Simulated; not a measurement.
# HoSi2Ru2, PBE with spin-orbit coupling: a self-consistent calculation at fixed positions

Program: an electronic-structure code (development build), plane waves with its own PAW datasets. The cell is a known structure type with other elements put in, at an estimated volume. It was generated, and needn't be a real material.

## Input

Lengths are in Å, energies in eV and positions fractional. Keys for the starting density, mixing and convergence are left out.

```yaml
crystal:
  lattice:
    - [0.0, 4.06787488, 0.0]
    - [4.06787488, 0.0, 0.0]
    - [2.03393794, 2.03393794, -4.71063069]
  atoms:
    - { symbol: Ho, position: [0.0, 0.0, 0.0], spin: 4, spin_axis: [0.36851, 0.36851, -0.85347] }
    - { symbol: Si, position: [0.375, 0.375, 0.25] }
    - { symbol: Si, position: [0.625, 0.625, 0.75] }
    - { symbol: Ru, position: [0.75, 0.25, 0.5], spin: 2, spin_axis: [0.36851, 0.36851, -0.85347] }
    - { symbol: Ru, position: [0.25, 0.75, 0.5], spin: 2, spin_axis: [0.36851, 0.36851, -0.85347] }
kpoints:
  mp_grid: { grid: [5, 5, 4], shift: [0.0, 0.0, 0.0] }
magnetization:
  noncollinear: true
  spin_orbit: true
scf:
  occupations: { method: fermi_dirac, width: 0.017 }
hamiltonian:
  pseudopotentials: { kind: paw_fr }
  xc: pbe
basis:
  ecutwfc: 420
```

## Result

- Free energy: -24368.5382 eV per cell, -4873.7076 eV per atom (its zero depends on the PAW datasets)
- Energy extrapolated to zero smearing: -24368.5354 eV per cell
- Valence electrons: 61
- k-points at the start of the run: 33
- Spin: spinor wavefunctions
- Total spin moment of the cell: about (-2.1, -2.1, -1.9) μB

Electrons near each atom are the smooth valence density's integral over a sphere (radii in Å: Ho 1.40, Si 1.40, Ru 1.40). The spheres may overlap, only waves up to 11 Å⁻¹ are summed, and the values aren't ionic charges. The spin moments are the program's own, under a smooth weight round each atom that overlaps its neighbours', so an atom can show some of a neighbour's spin and they needn't add up to the total.

| Atom | Electrons | Spin moment (x, y, z), μB |
|---|---|---|
| Ho 1 | 18.89 | -2.03, -2.03, -1.82 |
| Si 2 | 4.20 | 0.00, 0.00, 0.00 |
| Si 3 | 4.20 | 0.00, 0.00, 0.00 |
| Ru 4 | 15.60 | -0.01, -0.01, -0.02 |
| Ru 5 | 15.60 | -0.01, -0.01, -0.02 |

Long-wave Fourier components of the smooth valence density, as its integral over the cell times exp(-iG·r), in electrons:

| h k l | d, Å | Re | Im |
|---|---|---|---|
| 0 0 1 | 4.711 | -8.87 | 0.00 |
| 0 1 1 | 3.735 | 12.8 | 0.00 |
| 1 0 1 | 3.735 | 12.8 | 0.00 |
| 0 1 0 | 3.735 | 12.8 | 0.00 |
| 1 0 0 | 3.735 | 12.8 | 0.00 |
| 1 -1 0 | 2.876 | -3.60 | 0.00 |
| 1 1 1 | 2.876 | -3.60 | 0.00 |
| 0 1 2 | 2.486 | 12.4 | 0.00 |
| 1 0 2 | 2.486 | 12.4 | 0.00 |
| 0 1 -1 | 2.486 | 12.4 | 0.00 |
| 1 0 -1 | 2.486 | 12.4 | 0.00 |
| 1 1 2 | 2.455 | 27.0 | 0.00 |
| 1 -1 1 | 2.455 | 27.0 | 0.00 |
| 1 -1 -1 | 2.455 | 27.0 | 0.00 |

A later search on this cell and these settings reached a state 1.2 meV per atom lower, so the state above isn't the ground state. An open f shell has many self-consistent states, and a run often ends in a higher one.
